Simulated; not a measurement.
# Co2Sb2S2CdLu, a composed functional +U: a self-consistent calculation at fixed positions

Program: an electronic-structure code (development build), plane waves with its own PAW datasets. The cell is a stack of two films. It was generated, and needn't be a real material.

## Input

Lengths are in Å, energies in eV and positions fractional. Keys for the starting density, mixing and convergence are left out.

```yaml
crystal:
  lattice:
    - [5.132063, 0.03287, 0.005275]
    - [-0.023762, -3.6766, -0.007018]
    - [0.008211, 0.015112, 8.021091]
  atoms:
    - { symbol: Co, position: [0.872148, 0.309817, 0.190252], spin: 3.0 }
    - { symbol: Co, position: [0.322253, 0.907954, 0.500533], spin: -3.0 }
    - { symbol: Sb, position: [0.653711, 0.333941, 0.415212] }
    - { symbol: Sb, position: [0.579727, 0.818943, 0.100072] }
    - { symbol: S, position: [0.118122, 0.310161, 0.560914] }
    - { symbol: S, position: [0.130596, 0.76299, 0.229045] }
    - { symbol: Cd, position: [0.28187, 0.094652, 0.866394] }
    - { symbol: Lu, position: [0.80019, 0.138662, 0.816389] }
kpoints:
  mp_grid: { grid: [4, 5, 3], shift: [0.5, 0.0, 0.0] }
magnetization:
  spin_polarized: true
scf:
  occupations: { method: methfessel_paxton, width: 0.1885 }
hamiltonian:
  pseudopotentials: { kind: paw }
  xc: { exchange: rpbe, correlation: vwn5 }
  hubbard:
    projectors: all-electron-ortho-atomic
    sites: [{ species: Co, l: d, u_eff: 2.6 }]
basis:
  ecutwfc: 420
```

## Result

- Free energy: -48407.0886 eV per cell, -6050.8861 eV per atom (its zero depends on the PAW datasets)
- Energy extrapolated to zero smearing: -48407.0891 eV per cell
- Valence electrons: 121
- k-points at the start of the run: 30
- Spin: collinear
- Total spin moment of the cell: about -0.7 μB

Electrons near each atom are the smooth valence density's integral over a sphere (radii in Å: Co 1.39, Sb 1.40, S 1.32, Cd 1.40, Lu 1.40). The spheres may overlap, only waves up to 11 Å⁻¹ are summed, and the values aren't ionic charges. The spin moments are the program's own, from other spheres that don't overlap.

| Atom | Electrons | Spin moment, μB |
|---|---|---|
| Co 1 | 17.51 | 0.46 |
| Co 2 | 17.29 | -1.04 |
| Sb 3 | 13.49 | 0.01 |
| Sb 4 | 13.41 | -0.02 |
| S 5 | 5.94 | -0.02 |
| S 6 | 5.57 | 0.00 |
| Cd 7 | 19.07 | 0.00 |
| Lu 8 | 23.09 | 0.01 |

Long-wave Fourier components of the smooth valence density, as its integral over the cell times exp(-iG·r), in electrons:

| h k l | d, Å | Re | Im |
|---|---|---|---|
| 0 0 1 | 8.021 | 6.74 | 1.92 |
| 1 0 0 | 5.132 | -3.98 | 10.3 |
| 1 0 1 | 4.327 | 15.7 | 14.1 |
| 1 0 -1 | 4.319 | -4.46 | 11.4 |
| 0 0 2 | 4.011 | -3.38 | 16.0 |
| 0 1 0 | 3.676 | 29.5 | -27.8 |
| 0 1 -1 | 3.347 | -3.91 | -29.1 |
| 0 1 1 | 3.337 | 20.5 | 18.1 |
| 1 0 2 | 3.163 | -18.1 | -26.4 |
| 1 0 -2 | 3.157 | -24.3 | -18.9 |
| 1 -1 0 | 3.007 | -30.7 | 1.92 |
| 1 1 0 | 2.971 | 14.5 | -31.2 |
| 1 -1 1 | 2.820 | 7.39 | 26.6 |
| 1 -1 -1 | 2.812 | 9.87 | 7.21 |

This state isn't known to be the ground state.
